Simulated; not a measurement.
# Fe2, PBE: a self-consistent calculation at fixed positions

Program: an electronic-structure code (development build), plane waves with its own PAW datasets. The cell is a known structure type with other elements put in, at an estimated volume. It was generated, and needn't be a real material.

## Input

Lengths are in Å, energies in eV and positions fractional. Keys for the starting density, mixing and convergence are left out.

```yaml
crystal:
  lattice:
    - [2.89272244, -0.04220323, 0.02493439]
    - [-0.03047671, 2.71144745, -0.06236775]
    - [0.00487945, -0.06145272, 2.90486837]
  atoms:
    - { symbol: Fe, position: [0.029138539, 0.998631515, 0.998979189], spin: 3.87, spin_axis: [0.0, 0.0, 1.0] }
    - { symbol: Fe, position: [0.498584616, 0.505686966, 0.521593031], spin: 3.87, spin_axis: [0.92936, 0.0, 0.36918] }
kpoints:
  mp_grid: { grid: [6, 7, 6], shift: [0.0, 0.0, 0.0] }
magnetization:
  noncollinear: true
  spin_orbit: false
scf:
  occupations: { method: fermi_dirac, width: 0.0762 }
hamiltonian:
  pseudopotentials: { kind: paw }
  xc: pbe
basis:
  ecutwfc: 420
```

## Result

The moments were held by a constraint that the input above leaves out: spin_locking {"lock_directions": true}.

- Free energy: -8960.6853 eV per cell, -4480.3426 eV per atom (its zero depends on the PAW datasets)
- Energy extrapolated to zero smearing: -8960.6614 eV per cell
- Valence electrons: 32
- k-points at the start of the run: 128
- Spin: spinor wavefunctions
- Total spin moment of the cell: about (2.0, 0.0, 3.0) μB

Electrons near each atom are the smooth valence density's integral over a sphere (radii in Å: Fe 1.40). The spheres may overlap, only waves up to 11 Å⁻¹ are summed, and the values aren't ionic charges. The spin moments are the program's own, under a smooth weight round each atom that overlaps its neighbours', so an atom can show some of a neighbour's spin and they needn't add up to the total.

| Atom | Electrons | Spin moment (x, y, z), μB |
|---|---|---|
| Fe 1 | 16.03 | 0.04, 0.00, 2.13 |
| Fe 2 | 16.03 | 1.96, 0.00, 0.83 |

Long-wave Fourier components of the smooth valence density, as its integral over the cell times exp(-iG·r), in electrons:

| h k l | d, Å | Re | Im |
|---|---|---|---|
| 0 0 1 | 2.903 | 0.10 | 1.60 |
| 1 0 0 | 2.892 | -0.19 | -2.15 |
| 0 1 0 | 2.709 | 0.01 | 0.48 |
| 1 0 1 | 2.058 | 17.0 | -2.59 |
| 1 0 -1 | 2.039 | 16.8 | -0.38 |
| 0 1 -1 | 2.025 | 16.9 | 0.86 |
| 1 -1 0 | 2.003 | 16.6 | -1.22 |
| 1 1 0 | 1.952 | 16.2 | -1.63 |
| 0 1 1 | 1.938 | 16.0 | -1.26 |
| 1 -1 1 | 1.679 | -0.09 | -0.64 |
| 1 1 -1 | 1.639 | -0.07 | -1.93 |
| 1 -1 -1 | 1.619 | -0.02 | -2.47 |
| 1 1 1 | 1.601 | -0.01 | -0.03 |
| 0 0 2 | 1.451 | 11.0 | -1.43 |
